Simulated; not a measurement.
# Mn3Fe6Si3, PBE: a self-consistent calculation at fixed positions

Program: an electronic-structure code (development build), plane waves with its own PAW datasets. The cell is a slab in vacuum. It was generated, and needn't be a real material.

## Input

Lengths are in Å, energies in eV and positions fractional. Keys for the starting density, mixing and convergence are left out.

```yaml
crystal:
  lattice:
    - [3.953598, 0.0, 0.0]
    - [1.907237, 3.369722, 0.0]
    - [0.0, 0.0, 22.237992]
  atoms:
    - { symbol: Mn, position: [0.21082, 0.205216, 0.088317] }
    - { symbol: Mn, position: [0.589126, 0.510115, 0.228982] }
    - { symbol: Mn, position: [0.949343, 0.833213, 0.370175] }
    - { symbol: Fe, position: [0.565277, 0.550207, 0.122855] }
    - { symbol: Fe, position: [0.939447, 0.845772, 0.263778] }
    - { symbol: Fe, position: [0.276277, 0.170842, 0.404744] }
    - { symbol: Fe, position: [0.875961, 0.878231, 0.052869] }
    - { symbol: Fe, position: [0.24543, 0.191599, 0.19634] }
    - { symbol: Fe, position: [0.599062, 0.526816, 0.335936] }
    - { symbol: Si, position: [0.542756, 0.54638, 0.015758] }
    - { symbol: Si, position: [0.918359, 0.866732, 0.156998] }
    - { symbol: Si, position: [0.268819, 0.184028, 0.299047] }
kpoints:
  mp_grid: { grid: [5, 5, 1], shift: [0.5, 0.0, 0.0] }
magnetization:
  spin_polarized: false
scf:
  occupations: { method: fermi_dirac }
  lower_state_search: "off"
hamiltonian:
  pseudopotentials: { kind: paw }
  xc: pbe
basis:
  ecutwfc: 420
```

## Result

- Free energy: -40484.0367 eV per cell, -3373.6697 eV per atom (its zero depends on the PAW datasets)
- Energy extrapolated to zero smearing: -40483.6440 eV per cell
- Valence electrons: 153
- k-points at the start of the run: 13
- Spin: not polarised

Electrons near each atom are the smooth valence density's integral over a sphere (radii in Å: Mn 1.40, Fe 1.40, Si 1.40). The spheres may overlap, only waves up to 11 Å⁻¹ are summed, and the values aren't ionic charges.

| Atom | Electrons |
|---|---|
| Mn 1 | 15.09 |
| Mn 2 | 15.29 |
| Mn 3 | 14.98 |
| Fe 4 | 16.49 |
| Fe 5 | 16.51 |
| Fe 6 | 15.66 |
| Fe 7 | 16.22 |
| Fe 8 | 16.52 |
| Fe 9 | 16.28 |
| Si 10 | 3.34 |
| Si 11 | 4.13 |
| Si 12 | 4.16 |

Long-wave Fourier components of the smooth valence density, as its integral over the cell times exp(-iG·r), in electrons:

| h k l | d, Å | Re | Im |
|---|---|---|---|
| 0 0 1 | 22.238 | 18.3 | -110 |
| 0 0 2 | 11.119 | -25.7 | -8.23 |
| 0 0 3 | 7.413 | 14.0 | -26.1 |
| 0 0 4 | 5.559 | -21.0 | -15.0 |
| 0 0 5 | 4.448 | 7.57 | -8.27 |
| 0 0 6 | 3.706 | -24.5 | -27.2 |
| 1 0 0 | 3.441 | 0.90 | -0.81 |
| 1 0 1 | 3.400 | -0.18 | 6.24 |
| 1 0 -1 | 3.400 | -1.17 | 1.29 |
| 1 1 0 | 3.379 | -0.19 | -2.29 |
| 0 1 0 | 3.370 | -0.01 | 2.15 |
| 1 1 1 | 3.341 | -3.64 | -6.05 |
| 1 1 -1 | 3.341 | 5.77 | 2.00 |
| 0 1 1 | 3.332 | 0.94 | 4.93 |

This state isn't known to be the ground state.
